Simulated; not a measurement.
# Se4GaCdCu2, r2SCAN: a self-consistent calculation at fixed positions

Program: an electronic-structure code (development build), plane waves with its own PAW datasets. The cell is a known structure type with other elements put in, then strained and with its atoms displaced. It was generated, and needn't be a real material.

## Input

Lengths are in Å, energies in eV and positions fractional. Keys for the starting density, mixing and convergence are left out.

```yaml
crystal:
  lattice:
    - [-0.096059, 5.705066, 0.030091]
    - [5.500752, -0.096059, 0.019863]
    - [2.682932, 2.775093, -5.508356]
  atoms:
    - { symbol: Se, position: [0.399146, 0.400345, 0.73214] }
    - { symbol: Se, position: [0.595589, 0.124033, 0.273702] }
    - { symbol: Se, position: [0.884784, 0.856669, 0.712159] }
    - { symbol: Se, position: [0.107431, 0.592045, 0.284847] }
    - { symbol: Ga, position: [0.491266, 0.50159, 0.006443] }
    - { symbol: Cd, position: [0.013509, 0.010036, 0.001366] }
    - { symbol: Cu, position: [0.764025, 0.253867, 0.493927] }
    - { symbol: Cu, position: [0.244935, 0.754986, 0.502771] }
kpoints:
  mp_grid: { grid: [4, 4, 3], shift: [0.0, 0.5, 0.0] }
magnetization:
  spin_polarized: false
scf:
  occupations: { method: fermi_dirac }
  lower_state_search: "off"
hamiltonian:
  pseudopotentials: { kind: paw }
  xc: r2scan
total_charge: 2
basis:
  ecutwfc: 500
```

## Result

- Free energy: -47254.3005 eV per cell, -5906.7876 eV per atom (its zero depends on the PAW datasets)
- Energy extrapolated to zero smearing: -47254.2194 eV per cell
- Valence electrons: 133
- k-points at the start of the run: 24
- Spin: not polarised

Electrons near each atom are the smooth valence density's integral over a sphere (radii in Å: Se 1.40, Ga 1.40, Cd 1.40, Cu 1.40). The spheres may overlap, only waves up to 11 Å⁻¹ are summed, and the values aren't ionic charges.

| Atom | Electrons |
|---|---|
| Se 1 | 15.03 |
| Se 2 | 15.01 |
| Se 3 | 15.04 |
| Se 4 | 15.11 |
| Ga 5 | 11.99 |
| Cd 6 | 18.67 |
| Cu 7 | 18.62 |
| Cu 8 | 18.70 |

Long-wave Fourier components of the smooth valence density, as its integral over the cell times exp(-iG·r), in electrons:

| h k l | d, Å | Re | Im |
|---|---|---|---|
| 0 0 1 | 5.533 | -15.9 | -0.94 |
| 1 0 0 | 5.091 | 6.58 | -1.97 |
| 1 0 1 | 5.047 | 1.52 | -2.50 |
| 0 1 0 | 4.939 | 1.70 | -0.42 |
| 0 1 1 | 4.910 | 0.46 | -3.65 |
| 1 -1 0 | 4.028 | -6.15 | -2.84 |
| 1 1 1 | 3.892 | -5.76 | -0.27 |
| 1 -1 -1 | 3.260 | 52.6 | -43.5 |
| 1 -1 1 | 3.253 | 54.6 | 45.0 |
| 1 1 0 | 3.202 | 50.0 | 40.5 |
| 1 1 2 | 3.164 | 54.7 | -46.8 |
| 1 0 -1 | 3.112 | 1.66 | -2.04 |
| 1 0 2 | 3.082 | 9.81 | -1.84 |
| 0 1 -1 | 3.074 | 9.20 | -1.55 |

This state isn't known to be the ground state.
